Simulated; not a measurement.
# SbSe, revPBE: a self-consistent calculation at fixed positions

Program: an electronic-structure code (development build), plane waves with its own PAW datasets. The cell is a known structure type with other elements put in, then strained and with its atoms displaced. It was generated, and needn't be a real material.

## Input

Lengths are in Å, energies in eV and positions fractional. Keys for the starting density, mixing and convergence are left out.

```yaml
crystal:
  lattice:
    - [0.051231, 3.027382, 2.991662]
    - [2.951104, 0.05949, 2.983403]
    - [3.039537, 3.107556, -0.028943]
  atoms:
    - { symbol: Sb, position: [0.008726, 0.97105, 0.013544] }
    - { symbol: Se, position: [0.512947, 0.501273, 0.503869] }
kpoints:
  mp_grid: { grid: [5, 5, 5], shift: [0.5, 0.0, 0.5] }
magnetization:
  spin_polarized: false
scf:
  occupations: { method: fermi_dirac, width: 0.056 }
  lower_state_search: "off"
hamiltonian:
  pseudopotentials: { kind: paw }
  xc: revpbe
basis:
  ecutwfc: 420
```

## Result

- Free energy: -11964.0719 eV per cell, -5982.0359 eV per atom (its zero depends on the PAW datasets)
- Energy extrapolated to zero smearing: -11964.0670 eV per cell
- Valence electrons: 31
- k-points at the start of the run: 63
- Spin: not polarised

Electrons near each atom are the smooth valence density's integral over a sphere (radii in Å: Sb 1.40, Se 1.40). The spheres may overlap, only waves up to 11 Å⁻¹ are summed, and the values aren't ionic charges.

| Atom | Electrons |
|---|---|
| Sb 1 | 12.87 |
| Se 2 | 14.88 |

Long-wave Fourier components of the smooth valence density, as its integral over the cell times exp(-iG·r), in electrons:

| h k l | d, Å | Re | Im |
|---|---|---|---|
| 0 0 1 | 3.543 | -2.01 | -0.55 |
| 1 1 1 | 3.498 | -1.91 | 1.75 |
| 1 0 0 | 3.420 | -1.98 | 0.42 |
| 0 1 0 | 3.406 | -2.16 | 1.84 |
| 1 0 1 | 3.035 | 19.6 | -2.39 |
| 1 1 0 | 3.002 | 19.6 | 0.14 |
| 0 1 1 | 2.967 | 19.5 | 0.49 |
| 1 1 2 | 2.173 | 14.8 | -1.44 |
| 0 1 -1 | 2.141 | 14.4 | 1.80 |
| 2 1 1 | 2.127 | 14.4 | -1.68 |
| 1 0 -1 | 2.123 | 14.5 | -0.28 |
| 1 2 1 | 2.097 | 14.1 | 0.39 |
| 1 -1 0 | 2.074 | 14.0 | -2.02 |
| 1 0 2 | 1.854 | -1.91 | -0.27 |

This state isn't known to be the ground state.
